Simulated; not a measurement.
# Co2Sn4, r2SCAN: a self-consistent calculation at fixed positions

Program: an electronic-structure code (development build), plane waves with its own PAW datasets. The cell is a known structure type with other elements put in, then strained and with its atoms displaced. It was generated, and needn't be a real material.

## Input

Lengths are in Å, energies in eV and positions fractional. Keys for the starting density, mixing and convergence are left out.

```yaml
crystal:
  lattice:
    - [0.089133, 4.993577, 4.935139]
    - [5.026518, 0.034523, 4.989748]
    - [5.045371, 5.067039, 0.01567]
  atoms:
    - { symbol: Co, position: [0.056545, 0.033271, 0.979689] }
    - { symbol: Co, position: [0.246059, 0.238843, 0.322559] }
    - { symbol: Sn, position: [0.64543, 0.664132, 0.550026] }
    - { symbol: Sn, position: [0.08896, 0.65814, 0.648574] }
    - { symbol: Sn, position: [0.614259, 0.594913, 0.109525] }
    - { symbol: Sn, position: [0.64852, 0.144207, 0.600737] }
kpoints:
  mp_grid: { grid: [3, 3, 3], shift: [0.5, 0.5, 0.0] }
magnetization:
  spin_polarized: false
scf:
  occupations: { method: fermi_dirac, width: 0.0124 }
  lower_state_search: "off"
hamiltonian:
  pseudopotentials: { kind: paw }
  xc: r2scan
basis:
  ecutwfc: 500
```

## Result

- Free energy: -34403.9039 eV per cell, -5733.9840 eV per atom (its zero depends on the PAW datasets)
- Energy extrapolated to zero smearing: -34403.8999 eV per cell
- Valence electrons: 90
- k-points at the start of the run: 14
- Spin: not polarised

Electrons near each atom are the smooth valence density's integral over a sphere (radii in Å: Co 1.39, Sn 1.40). The spheres may overlap, only waves up to 11 Å⁻¹ are summed, and the values aren't ionic charges.

| Atom | Electrons |
|---|---|
| Co 1 | 15.72 |
| Co 2 | 15.73 |
| Sn 3 | 11.94 |
| Sn 4 | 11.95 |
| Sn 5 | 11.96 |
| Sn 6 | 11.95 |

Long-wave Fourier components of the smooth valence density, as its integral over the cell times exp(-iG·r), in electrons:

| h k l | d, Å | Re | Im |
|---|---|---|---|
| 1 1 1 | 5.811 | 3.55 | -8.13 |
| 0 0 1 | 5.786 | -10.0 | 0.63 |
| 0 1 0 | 5.758 | 1.32 | -1.41 |
| 1 0 0 | 5.674 | 1.85 | -0.71 |
| 1 0 1 | 5.012 | 2.09 | 3.40 |
| 0 1 1 | 4.990 | -3.82 | 4.97 |
| 1 1 0 | 4.954 | -0.77 | -8.75 |
| 1 1 2 | 3.575 | 24.2 | -25.3 |
| 1 2 1 | 3.541 | 22.2 | -6.83 |
| 0 1 -1 | 3.538 | 22.4 | -2.59 |
| 2 1 1 | 3.509 | 21.0 | -13.3 |
| 1 -1 0 | 3.499 | 27.4 | -6.21 |
| 1 0 -1 | 3.491 | 22.4 | -10.9 |
| 1 0 2 | 3.039 | 24.9 | 23.1 |

This state isn't known to be the ground state.
